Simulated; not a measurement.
# K4Sb2, PBE0: a self-consistent calculation at fixed positions

Program: an electronic-structure code (development build), plane waves with its own PAW datasets. The cell is a known structure type with other elements put in, then strained and with its atoms displaced. It was generated, and needn't be a real material.

## Input

Lengths are in Å, energies in eV and positions fractional. Keys for the starting density, mixing and convergence are left out.

```yaml
crystal:
  lattice:
    - [5.003179, 0.004944, 0.00026]
    - [-2.497308, 4.263009, -0.019359]
    - [0.000601, -0.051352, 11.491549]
  atoms:
    - { symbol: K, position: [0.996793, 0.024945, 0.020548] }
    - { symbol: K, position: [0.062599, 0.004454, 0.496361] }
    - { symbol: K, position: [0.306677, 0.707618, 0.760545] }
    - { symbol: K, position: [0.67811, 0.358305, 0.259062] }
    - { symbol: Sb, position: [0.314378, 0.67078, 0.236615] }
    - { symbol: Sb, position: [0.683077, 0.398701, 0.744793] }
kpoints:
  mp_grid: { grid: [3, 3, 1], shift: [0, 0, 0] }
magnetization:
  spin_polarized: false
scf:
  occupations: { method: fermi_dirac, width: 0.0123 }
hamiltonian:
  pseudopotentials: { kind: paw }
  xc: pbe0
basis:
  ecutwfc: 420
```

## Result

The hybrid ran on the mesh above. Its free energy and density were then corrected to a 4×4×2 mesh, by adding the change that a PBE run showed between the two meshes.

- Free energy: -19129.6877 eV per cell, -3188.2813 eV per atom (its zero depends on the PAW datasets)
- Valence electrons: 66
- k-points at the start of the run: 5
- Spin: not polarised

Electrons near each atom are the smooth valence density's integral over a sphere (radii in Å: K 1.40, Sb 1.40). The spheres may overlap, only waves up to 11 Å⁻¹ are summed, and the values aren't ionic charges.

| Atom | Electrons |
|---|---|
| K 1 | 7.81 |
| K 2 | 7.80 |
| K 3 | 8.03 |
| K 4 | 8.02 |
| Sb 5 | 13.16 |
| Sb 6 | 13.13 |

Long-wave Fourier components of the smooth valence density, as its integral over the cell times exp(-iG·r), in electrons:

| h k l | d, Å | Re | Im |
|---|---|---|---|
| 0 0 1 | 11.491 | 0.77 | -1.28 |
| 0 0 2 | 5.746 | -26.0 | -2.76 |
| 1 0 0 | 4.319 | -1.77 | -2.76 |
| 1 -1 0 | 4.312 | -5.05 | -5.43 |
| 0 1 0 | 4.265 | -7.50 | 3.21 |
| 1 0 -1 | 4.049 | 9.19 | 1.17 |
| 1 -1 1 | 4.043 | 9.86 | 6.08 |
| 1 0 1 | 4.037 | -8.72 | 0.10 |
| 1 -1 -1 | 4.031 | -10.6 | 3.81 |
| 0 1 -1 | 4.011 | -5.43 | 3.19 |
| 0 1 1 | 3.987 | 5.10 | -1.39 |
| 0 0 3 | 3.830 | -2.18 | -2.90 |
| 1 0 -2 | 3.460 | 23.6 | -0.98 |
| 1 -1 2 | 3.457 | 26.8 | 1.83 |

This state isn't known to be the ground state.
